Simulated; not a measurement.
# LaCaHf, r2SCAN: a self-consistent calculation at fixed positions

Program: an electronic-structure code (development build), plane waves with its own PAW datasets. The cell is a known structure type with other elements put in, then strained and with its atoms displaced. It was generated, and needn't be a real material.

## Input

Lengths are in Å, energies in eV and positions fractional. Keys for the starting density, mixing and convergence are left out.

```yaml
crystal:
  lattice:
    - [-0.020201, 5.875336, 0.098281]
    - [5.932667, -0.020201, 0.024573]
    - [2.930368, 2.824121, -5.876318]
  atoms:
    - { symbol: La, position: [0.997298, 0.999891, 0.980847] }
    - { symbol: Ca, position: [0.252439, 0.794318, 0.461857] }
    - { symbol: Hf, position: [0.506391, 0.500616, 0.017116] }
kpoints:
  mp_grid: { grid: [4, 4, 3], shift: [0.0, 0.0, 0.5] }
magnetization:
  spin_polarized: false
scf:
  occupations: { method: fermi_dirac }
  lower_state_search: "off"
hamiltonian:
  pseudopotentials: { kind: paw }
  xc: r2scan
basis:
  ecutwfc: 500
```

## Result

- Free energy: -23813.3939 eV per cell, -7937.7980 eV per atom (its zero depends on the PAW datasets)
- Energy extrapolated to zero smearing: -23813.2299 eV per cell
- Valence electrons: 47
- k-points at the start of the run: 26
- Spin: not polarised

Electrons near each atom are the smooth valence density's integral over a sphere (radii in Å: La 1.40, Ca 1.40, Hf 1.40). The spheres may overlap, only waves up to 11 Å⁻¹ are summed, and the values aren't ionic charges.

| Atom | Electrons |
|---|---|
| La 1 | 8.02 |
| Ca 2 | 8.22 |
| Hf 3 | 23.49 |

Long-wave Fourier components of the smooth valence density, as its integral over the cell times exp(-iG·r), in electrons:

| h k l | d, Å | Re | Im |
|---|---|---|---|
| 0 0 1 | 5.935 | 22.9 | -3.48 |
| 1 0 0 | 5.337 | -15.0 | -6.70 |
| 0 1 0 | 5.325 | -12.7 | 7.55 |
| 0 1 1 | 5.288 | -15.1 | -4.31 |
| 1 0 1 | 5.194 | -16.4 | 11.7 |
| 1 -1 0 | 4.188 | 19.6 | -2.44 |
| 1 1 1 | 4.159 | 19.0 | -1.90 |
| 1 1 0 | 3.455 | 29.3 | -2.51 |
| 1 -1 -1 | 3.452 | 29.4 | 0.97 |
| 1 -1 1 | 3.393 | 28.3 | 0.89 |
| 1 1 2 | 3.358 | 28.1 | -2.45 |
| 1 0 -1 | 3.335 | -12.2 | 3.81 |
| 0 1 -1 | 3.305 | -16.4 | -7.33 |
| 0 1 2 | 3.279 | -14.5 | 10.6 |

This state isn't known to be the ground state.
